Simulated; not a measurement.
# Sm4P4Li4, PBE +U: a self-consistent calculation at fixed positions

Program: an electronic-structure code (development build), plane waves with its own PAW datasets. The cell is a known structure type with other elements put in, at an estimated volume. It was generated, and needn't be a real material.

## Input

Lengths are in Å, energies in eV and positions fractional. Keys for the starting density, mixing and convergence are left out.

```yaml
crystal:
  lattice:
    - [4.58850073, 4.58850073, 0.0]
    - [4.58850073, -4.58850073, 0.0]
    - [0.0, 0.0, 6.61352484]
  atoms:
    - { symbol: Sm, position: [0.0, 0.0, 0.0], spin: 5.0 }
    - { symbol: Sm, position: [0.5, 0.5, 0.0], spin: 5.0 }
    - { symbol: Sm, position: [0.0, 0.5, 0.0], spin: 5.0 }
    - { symbol: Sm, position: [0.5, 0.0, 0.0], spin: 5.0 }
    - { symbol: P, position: [0.25, 0.75, 0.7638] }
    - { symbol: P, position: [0.75, 0.25, 0.7638] }
    - { symbol: P, position: [0.25, 0.25, 0.2362] }
    - { symbol: P, position: [0.75, 0.75, 0.2362] }
    - { symbol: Li, position: [0.0, 0.0, 0.5] }
    - { symbol: Li, position: [0.5, 0.5, 0.5] }
    - { symbol: Li, position: [0.0, 0.5, 0.5] }
    - { symbol: Li, position: [0.5, 0.0, 0.5] }
kpoints:
  mp_grid: { grid: [3, 3, 3], shift: [0.0, 0.0, 0.0] }
magnetization:
  spin_polarized: true
scf:
  occupations: { method: fermi_dirac }
hamiltonian:
  pseudopotentials: { kind: paw }
  xc: pbe
  hubbard:
    projectors: all-electron-ortho-atomic
    sites: [{ species: Sm, l: f, u_eff: 2.94 }]
total_charge: -1
basis:
  ecutwfc: 420
```

## Result

- Free energy: -36817.6494 eV per cell, -3068.1374 eV per atom (its zero depends on the PAW datasets)
- Energy extrapolated to zero smearing: -36817.5816 eV per cell
- Valence electrons: 97
- k-points at the start of the run: 14 (the crystal's symmetry wasn't imposed)
- Spin: collinear
- Total spin moment of the cell: about 24.9 μB

Electrons near each atom are the smooth valence density's integral over a sphere (radii in Å: Sm 1.40, P 1.39, Li 1.40). The spheres may overlap, only waves up to 11 Å⁻¹ are summed, and the values aren't ionic charges. The spin moments are the program's own, from other spheres that don't overlap.

| Atom | Electrons | Spin moment, μB |
|---|---|---|
| Sm 1 | 14.06 | 5.77 |
| Sm 2 | 14.06 | 5.77 |
| Sm 3 | 14.06 | 5.77 |
| Sm 4 | 14.06 | 5.77 |
| P 5 | 4.65 | -0.06 |
| P 6 | 4.65 | -0.06 |
| P 7 | 4.65 | -0.06 |
| P 8 | 4.65 | -0.06 |
| Li 9 | 2.50 | 0.01 |
| Li 10 | 2.50 | 0.01 |
| Li 11 | 2.50 | 0.01 |
| Li 12 | 2.50 | 0.01 |

Long-wave Fourier components of the smooth valence density, as its integral over the cell times exp(-iG·r), in electrons:

| h k l | d, Å | Re | Im |
|---|---|---|---|
| 0 0 1 | 6.614 | 46.3 | 0.00 |
| 1 1 1 | 3.770 | 0.00 | 11.2 |
| 1 1 -1 | 3.770 | 0.00 | -11.2 |
| 1 -1 1 | 3.770 | 0.00 | -11.2 |
| 1 -1 -1 | 3.770 | 0.00 | 11.2 |
| 0 0 2 | 3.307 | 37.3 | 0.00 |
| 0 2 0 | 3.245 | 36.7 | 0.00 |
| 2 0 0 | 3.245 | 36.7 | 0.00 |
| 0 2 1 | 2.913 | 26.4 | 0.00 |
| 0 2 -1 | 2.913 | 26.4 | 0.00 |
| 2 0 1 | 2.913 | 26.4 | 0.00 |
| 2 0 -1 | 2.913 | 26.4 | 0.00 |
| 1 1 2 | 2.683 | 0.00 | 1.31 |
| 1 1 -2 | 2.683 | 0.00 | -1.31 |

This state isn't known to be the ground state. An open f shell has many self-consistent states, and a run often ends in a higher one.
